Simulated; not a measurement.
# LuSnAu, PBE0: a self-consistent calculation at fixed positions

Program: an electronic-structure code (development build), plane waves with its own PAW datasets. The cell is a crystal's, with a point defect. It was generated, and needn't be a real material.

## Input

Lengths are in Å, energies in eV and positions fractional. Keys for the starting density, mixing and convergence are left out.

```yaml
crystal:
  lattice:
    - [-0.183377, 3.387511, 3.201891]
    - [3.388158, -0.186986, 3.2055]
    - [3.335593, 3.338554, -0.13442]
  atoms:
    - { symbol: Lu, position: [0.012532, 0.999405, 0.931162] }
    - { symbol: Sn, position: [0.538135, 0.461758, 0.531227] }
    - { symbol: Au, position: [0.219116, 0.267669, 0.269227] }
kpoints:
  mp_grid: { grid: [3, 3, 3], shift: [0, 0, 0] }
magnetization:
  spin_polarized: false
scf:
  occupations: { method: fermi_dirac, width: 0.04 }
hamiltonian:
  pseudopotentials: { kind: paw }
  xc: pbe0
basis:
  ecutwfc: 420
```

## Result

The hybrid ran on the mesh above. Its free energy and density were then corrected to a 5×5×5 mesh, by adding the change that a PBE run showed between the two meshes.

- Free energy: -33908.7246 eV per cell, -11302.9082 eV per atom (its zero depends on the PAW datasets)
- Valence electrons: 58
- k-points at the start of the run: 14
- Spin: not polarised

Electrons near each atom are the smooth valence density's integral over a sphere (radii in Å: Lu 1.40, Sn 1.40, Au 1.40). The spheres may overlap, only waves up to 11 Å⁻¹ are summed, and the values aren't ionic charges.

| Atom | Electrons |
|---|---|
| Lu 1 | 22.81 |
| Sn 2 | 12.29 |
| Au 3 | 18.03 |

Long-wave Fourier components of the smooth valence density, as the integral over the cell of the density times exp(-iG·r), in electrons:

| h k l | d, Å | Re | Im |
|---|---|---|---|
| 0 1 0 | 4.000 | 8.31 | -16.6 |
| 1 0 0 | 3.994 | 12.6 | -13.3 |
| 0 0 1 | 3.931 | 6.18 | -3.98 |
| 1 1 1 | 3.722 | 9.01 | 22.3 |
| 1 0 1 | 3.448 | 12.5 | 1.60 |
| 0 1 1 | 3.445 | 13.1 | 11.2 |
| 1 1 0 | 3.267 | 14.1 | -2.43 |
| 1 -1 0 | 2.526 | 30.7 | -1.46 |
| 0 1 -1 | 2.424 | 28.7 | -3.29 |
| 1 0 -1 | 2.421 | 28.3 | -4.62 |
| 1 1 2 | 2.357 | 24.9 | 6.50 |
| 1 2 1 | 2.324 | 28.4 | 4.10 |
| 2 1 1 | 2.322 | 28.2 | 2.74 |
| 1 -1 1 | 2.127 | 9.61 | 0.57 |

This state isn't known to be the ground state.
